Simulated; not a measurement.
# Sn2Cu6, PBE: a self-consistent calculation at fixed positions

Program: an electronic-structure code (development build), plane waves with its own PAW datasets. The cell is a crystal's, with a point defect. It was generated, and needn't be a real material.

## Input

Lengths are in Å, energies in eV and positions fractional. Keys for the starting density, mixing and convergence are left out.

```yaml
crystal:
  lattice:
    - [5.480785, -0.056645, -0.010097]
    - [-0.044573, 4.359634, 0.023282]
    - [-0.008718, 0.025546, 4.800868]
  atoms:
    - { symbol: Sn, position: [0.003763, 0.541389, 0.678182] }
    - { symbol: Cu, position: [0.520096, 0.007276, 0.343984] }
    - { symbol: Sn, position: [0.990399, 0.987249, 0.332804] }
    - { symbol: Cu, position: [0.494514, 0.468795, 0.651608] }
    - { symbol: Cu, position: [0.248358, 0.040433, 0.827469] }
    - { symbol: Cu, position: [0.748999, 0.024434, 0.854053] }
    - { symbol: Cu, position: [0.74803, 0.452159, 0.167389] }
    - { symbol: Cu, position: [0.2349, 0.474967, 0.170531] }
kpoints:
  mp_grid: { grid: [4, 4, 4], shift: [0.0, 0.0, 0.5] }
magnetization:
  spin_polarized: false
scf:
  occupations: { method: fermi_dirac }
  lower_state_search: "off"
hamiltonian:
  pseudopotentials: { kind: paw }
  xc: pbe
basis:
  ecutwfc: 420
```

## Result

- Free energy: -51797.2811 eV per cell, -6474.6601 eV per atom (its zero depends on the PAW datasets)
- Energy extrapolated to zero smearing: -51797.2299 eV per cell
- Valence electrons: 142
- k-points at the start of the run: 32
- Spin: not polarised

Electrons near each atom are the smooth valence density's integral over a sphere (radii in Å: Sn 1.40, Cu 1.40). The spheres may overlap, only waves up to 11 Å⁻¹ are summed, and the values aren't ionic charges.

| Atom | Electrons |
|---|---|
| Sn 1 | 12.64 |
| Cu 2 | 18.57 |
| Sn 3 | 12.65 |
| Cu 4 | 18.54 |
| Cu 5 | 18.65 |
| Cu 6 | 18.68 |
| Cu 7 | 18.69 |
| Cu 8 | 18.62 |

Long-wave Fourier components of the smooth valence density, as its integral over the cell times exp(-iG·r), in electrons:

| h k l | d, Å | Re | Im |
|---|---|---|---|
| 1 0 0 | 5.480 | -10.1 | 2.10 |
| 0 0 1 | 4.801 | 5.24 | -1.07 |
| 0 1 0 | 4.359 | 0.84 | -14.7 |
| 1 0 -1 | 3.617 | 5.51 | 2.15 |
| 1 0 1 | 3.605 | 13.7 | 0.93 |
| 1 -1 0 | 3.446 | -1.76 | -2.61 |
| 1 1 0 | 3.378 | -0.46 | 10.5 |
| 0 1 1 | 3.244 | 0.79 | 4.90 |
| 0 1 -1 | 3.210 | 1.51 | -16.4 |
| 1 -1 -1 | 2.813 | -7.93 | -10.1 |
| 1 -1 1 | 2.785 | 3.86 | 17.5 |
| 1 1 1 | 2.770 | -0.89 | 4.76 |
| 1 1 -1 | 2.755 | -0.39 | -10.2 |
| 2 0 0 | 2.740 | -13.1 | -5.43 |

This state isn't known to be the ground state.
